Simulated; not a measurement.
# V2O4, r2SCANh: a self-consistent calculation at fixed positions

Program: an electronic-structure code (development build), plane waves with its own PAW datasets. The cell is a known structure type with other elements put in, at an estimated volume. It was generated, and needn't be a real material.

## Input

Lengths are in Å, energies in eV and positions fractional. Keys for the starting density, mixing and convergence are left out.

```yaml
crystal:
  lattice:
    - [0.0, 3.732132, 0.0]
    - [3.732132, 0.0, 0.0]
    - [1.866066, 1.866066, -4.716183]
  atoms:
    - { symbol: V, position: [0.0, 0.0, 0.0], spin: 2.0 }
    - { symbol: V, position: [0.75, 0.25, 0.5], spin: 2.0 }
    - { symbol: O, position: [0.2076, 0.2076, 0.5848], spin: 0.0 }
    - { symbol: O, position: [0.9576, 0.4576, 0.0848], spin: 0.0 }
    - { symbol: O, position: [0.5424, 0.0424, 0.9152], spin: 0.0 }
    - { symbol: O, position: [0.7924, 0.7924, 0.4152], spin: 0.0 }
kpoints:
  mp_grid: { grid: [3, 3, 2], shift: [0, 0, 0] }
magnetization:
  spin_polarized: true
scf:
  occupations: { method: gaussian, width: 0.0164 }
hamiltonian:
  pseudopotentials: { kind: paw }
  xc: r2scanh
basis:
  ecutwfc: 500
```

## Result

The hybrid ran on the mesh above. Its free energy and density were then corrected to a 5×5×4 mesh, by adding the change that an r2SCAN run showed between the two meshes.

- Free energy: -8111.1370 eV per cell, -1351.8562 eV per atom (its zero depends on the PAW datasets)
- Valence electrons: 50
- Spin: collinear
- Total spin moment of the cell: about 2.0 μB

Electrons near each atom are the smooth valence density's integral over a sphere (radii in Å: V 1.40, O 0.95). The spheres may overlap, only waves up to 11 Å⁻¹ are summed, and the values aren't ionic charges. The spin moments are the program's own, from other spheres that don't overlap.

| Atom | Electrons | Spin moment, μB |
|---|---|---|
| V 1 | 13.31 | 0.91 |
| V 2 | 13.30 | 0.89 |
| O 3 | 5.79 | -0.07 |
| O 4 | 5.79 | -0.07 |
| O 5 | 5.79 | -0.07 |
| O 6 | 5.79 | -0.07 |

Long-wave Fourier components of the smooth valence density, as the integral over the cell of the density times exp(-iG·r), in electrons:

| h k l | d, Å | Re | Im |
|---|---|---|---|
| 0 1 0 | 3.470 | 11.4 | -11.4 |
| 0 1 1 | 3.470 | 11.4 | 11.4 |
| 1 0 0 | 3.470 | 11.4 | 11.4 |
| 1 0 1 | 3.470 | 11.4 | -11.4 |
| 1 1 1 | 2.639 | 0.12 | 0.00 |
| 1 -1 0 | 2.639 | -0.11 | 0.00 |
| 0 1 2 | 2.405 | 1.36 | -1.36 |
| 0 1 -1 | 2.405 | 1.36 | 1.36 |
| 1 0 2 | 2.405 | 1.36 | 1.36 |
| 1 0 -1 | 2.405 | 1.36 | -1.36 |
| 0 0 2 | 2.358 | 20.6 | 0.00 |
| 1 1 0 | 2.303 | 0.69 | 0.00 |
| 1 1 2 | 2.303 | 0.69 | 0.00 |
| 1 -1 1 | 2.303 | 0.69 | 0.00 |

This state isn't known to be the ground state. The atoms' spin moments are those before the correction to the finer mesh. A hybrid can settle in a wrong state on a partly filled d or f shell, so these values are doubtful.
